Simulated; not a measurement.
# CoO2H, a composed functional: a self-consistent calculation at fixed positions

Program: an electronic-structure code (development build), plane waves with its own PAW datasets. The cell matches entry 9009885 of the Crystallography Open Database, at 0.985 times its volume per atom.

## Input

Lengths are in Å, energies in eV and positions fractional. Keys for the starting density, mixing and convergence are left out.

```yaml
crystal:
  lattice:
    - [1.41991738, 0.81979084, 4.42923675]
    - [-1.41991738, 0.81979084, 4.42923675]
    - [0.0, -1.63958169, 4.42923675]
  atoms:
    - { symbol: Co, position: [0.0, 0.0, 0.0], spin: 3.0 }
    - { symbol: O, position: [0.4051, 0.4051, 0.4051] }
    - { symbol: O, position: [0.5949, 0.5949, 0.5949] }
    - { symbol: H, position: [0.5, 0.5, 0.5] }
kpoints:
  mp_grid: { grid: [5, 5, 5], shift: [0, 0, 0] }
magnetization:
  spin_polarized: true
scf:
  occupations: { method: gaussian, width: 0.1163 }
hamiltonian:
  pseudopotentials: { kind: paw }
  xc:
    exchange: hjs_pbesol
    correlation: pbesol
    exx: { coeff: 0.162, omega: 0.291 }
basis:
  ecutwfc: 420
```

## Result

The hybrid ran on the mesh above. Its free energy and density were then corrected to a 7×7×7 mesh, by adding the change that a PBEsol run showed between the two meshes.

- Free energy: -6237.2292 eV per cell, -1559.3073 eV per atom (its zero depends on the PAW datasets)
- Valence electrons: 30
- k-points at the start of the run: 19
- Spin: collinear, with every site's spin moment under 0.01 μB

Electrons near each atom are the smooth valence density's integral over a sphere (radii in Å: Co 1.39, O 0.95, H 0.66). The spheres may overlap, only waves up to 11 Å⁻¹ are summed, and the values aren't ionic charges.

| Atom | Electrons |
|---|---|
| Co 1 | 18.05 |
| O 2 | 5.79 |
| O 3 | 5.79 |
| H 4 | 0.71 |

Long-wave Fourier components of the smooth valence density, as its integral over the cell times exp(-iG·r), in electrons:

| h k l | d, Å | Re | Im |
|---|---|---|---|
| 1 1 1 | 4.429 | 16.0 | 0.00 |
| 0 0 1 | 2.418 | 4.42 | 0.00 |
| 0 1 0 | 2.418 | 4.42 | 0.00 |
| 1 0 0 | 2.418 | 4.42 | 0.00 |
| 0 1 1 | 2.306 | 13.7 | 0.00 |
| 1 1 0 | 2.306 | 13.7 | 0.00 |
| 1 0 1 | 2.306 | 13.7 | 0.00 |
| 2 2 2 | 2.215 | 4.47 | 0.00 |
| 1 2 1 | 1.977 | 5.47 | 0.00 |
| 1 1 2 | 1.977 | 5.47 | 0.00 |
| 2 1 1 | 1.977 | 5.47 | 0.00 |
| 1 2 2 | 1.805 | 13.5 | 0.00 |
| 2 2 1 | 1.805 | 13.5 | 0.00 |
| 2 1 2 | 1.805 | 13.5 | 0.00 |

This state isn't known to be the ground state.
